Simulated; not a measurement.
# RhF6O2, LDA: a self-consistent calculation at fixed positions

Program: an electronic-structure code (development build), plane waves with its own PAW datasets. The cell is strained, with displaced atoms. It was generated, and needn't be a real material.

## Input

Lengths are in Å, energies in eV and positions fractional. Keys for the starting density, mixing and convergence are left out.

```yaml
crystal:
  lattice:
    - [4.704926, 0.043369, -0.104342]
    - [1.04725, 4.805842, -0.027584]
    - [-0.066138, 0.974348, 4.881502]
  atoms:
    - { symbol: Rh, position: [0.990616, 0.005038, 0.017076] }
    - { symbol: F, position: [0.083443, 0.249648, 0.674084] }
    - { symbol: F, position: [0.894272, 0.768232, 0.316516] }
    - { symbol: O, position: [0.536689, 0.573699, 0.538288] }
    - { symbol: O, position: [0.476311, 0.419591, 0.438651] }
    - { symbol: F, position: [0.223031, 0.684543, 0.925178] }
    - { symbol: F, position: [0.776287, 0.30588, 0.109685] }
    - { symbol: F, position: [0.297692, 0.053809, 0.187003] }
    - { symbol: F, position: [0.704841, 0.939736, 0.799615] }
kpoints:
  mp_grid: { grid: [4, 4, 4], shift: [0.0, 0.5, 0.5] }
magnetization:
  spin_polarized: false
scf:
  occupations: { method: fermi_dirac, width: 0.0243 }
  lower_state_search: "off"
hamiltonian:
  pseudopotentials: { kind: paw }
  xc: lda
basis:
  ecutwfc: 420
```

## Result

- Free energy: -12136.8087 eV per cell, -1348.5343 eV per atom (its zero depends on the PAW datasets)
- Energy extrapolated to zero smearing: -12136.7920 eV per cell
- Valence electrons: 71
- k-points at the start of the run: 32
- Spin: not polarised

Electrons near each atom are the smooth valence density's integral over a sphere (radii in Å: Rh 1.40, F 0.96, O 0.95). The spheres may overlap, only waves up to 11 Å⁻¹ are summed, and the values aren't ionic charges.

| Atom | Electrons |
|---|---|
| Rh 1 | 18.09 |
| F 2 | 6.58 |
| F 3 | 6.65 |
| O 4 | 6.30 |
| O 5 | 6.30 |
| F 6 | 6.65 |
| F 7 | 6.72 |
| F 8 | 6.73 |
| F 9 | 6.66 |

Long-wave Fourier components of the smooth valence density, as its integral over the cell times exp(-iG·r), in electrons:

| h k l | d, Å | Re | Im |
|---|---|---|---|
| 0 0 1 | 4.880 | 13.4 | -3.20 |
| 0 1 0 | 4.704 | 12.4 | -0.54 |
| 1 0 0 | 4.575 | 12.4 | 1.90 |
| 0 1 1 | 3.775 | 18.9 | -0.52 |
| 1 1 0 | 3.742 | 15.9 | 0.34 |
| 1 0 -1 | 3.474 | 14.6 | -0.52 |
| 1 0 1 | 3.216 | 16.3 | -1.32 |
| 1 1 1 | 3.112 | 11.3 | -1.54 |
| 0 1 -1 | 3.098 | 17.8 | 1.43 |
| 1 -1 0 | 2.955 | 14.6 | 1.58 |
| 1 1 -1 | 2.845 | 12.5 | 3.44 |
| 1 -1 -1 | 2.746 | 10.4 | 1.92 |
| 0 0 2 | 2.440 | 4.56 | -2.79 |
| 0 1 2 | 2.363 | -20.0 | -1.69 |

This state isn't known to be the ground state.
